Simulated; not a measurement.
# Cl5Ti2, a composed functional: a self-consistent calculation at fixed positions

Program: an electronic-structure code (development build), plane waves with its own PAW datasets. The cell is a crystal's, with a point defect. It was generated, and needn't be a real material.

## Input

Lengths are in Å, energies in eV and positions fractional. Keys for the starting density, mixing and convergence are left out.

```yaml
crystal:
  lattice:
    - [6.33001, -0.034596, 0.02364]
    - [-3.194966, 5.455775, 0.035265]
    - [0.021943, 0.050467, 5.703162]
  atoms:
    - { symbol: Cl, position: [0.30108, 0.987714, 0.25263] }
    - { symbol: Cl, position: [0.992296, 0.321271, 0.257453] }
    - { symbol: Cl, position: [0.687523, 0.998287, 0.748736] }
    - { symbol: Cl, position: [0.68575, 0.688169, 0.252261] }
    - { symbol: Cl, position: [0.998614, 0.674001, 0.759018] }
    - { symbol: Ti, position: [0.003909, 0.99754, 0.998768] }
    - { symbol: Ti, position: [0.008248, 0.017519, 0.49437] }
kpoints:
  mp_grid: { grid: [4, 4, 3], shift: [0.5, 0.5, 0.0] }
magnetization:
  spin_polarized: false
scf:
  occupations: { method: fermi_dirac }
  lower_state_search: "off"
hamiltonian:
  pseudopotentials: { kind: paw }
  xc: { exchange: { b88: 0.68, rpw86: 0.32 }, correlation: lda }
basis:
  ecutwfc: 420
```

## Result

- Free energy: -10602.8425 eV per cell, -1514.6918 eV per atom (its zero depends on the PAW datasets)
- Energy extrapolated to zero smearing: -10602.7102 eV per cell
- Valence electrons: 59
- k-points at the start of the run: 24
- Spin: not polarised

Electrons near each atom are the smooth valence density's integral over a sphere (radii in Å: Cl 1.28, Ti 1.40). The spheres may overlap, only waves up to 11 Å⁻¹ are summed, and the values aren't ionic charges.

| Atom | Electrons |
|---|---|
| Cl 1 | 6.28 |
| Cl 2 | 6.25 |
| Cl 3 | 6.26 |
| Cl 4 | 6.25 |
| Cl 5 | 6.23 |
| Ti 6 | 10.85 |
| Ti 7 | 10.87 |

Long-wave Fourier components of the smooth valence density, as its integral over the cell times exp(-iG·r), in electrons:

| h k l | d, Å | Re | Im |
|---|---|---|---|
| 0 0 1 | 5.702 | -0.16 | -6.12 |
| 1 -1 0 | 5.497 | 15.8 | 0.23 |
| 1 0 0 | 5.444 | 25.0 | 4.84 |
| 0 1 0 | 5.438 | 23.8 | 4.93 |
| 0 1 1 | 3.970 | -3.98 | 2.92 |
| 1 0 1 | 3.969 | -4.30 | 1.52 |
| 1 -1 -1 | 3.962 | 0.24 | 3.61 |
| 1 -1 1 | 3.953 | -0.29 | -6.12 |
| 1 0 -1 | 3.908 | 4.48 | -1.10 |
| 0 1 -1 | 3.901 | 3.79 | 0.02 |
| 2 -1 0 | 3.165 | 4.54 | 2.79 |
| 1 -2 0 | 3.161 | 6.26 | -2.59 |
| 1 1 0 | 3.131 | 7.16 | -4.21 |
| 0 0 2 | 2.851 | -2.74 | 1.44 |

This state isn't known to be the ground state.
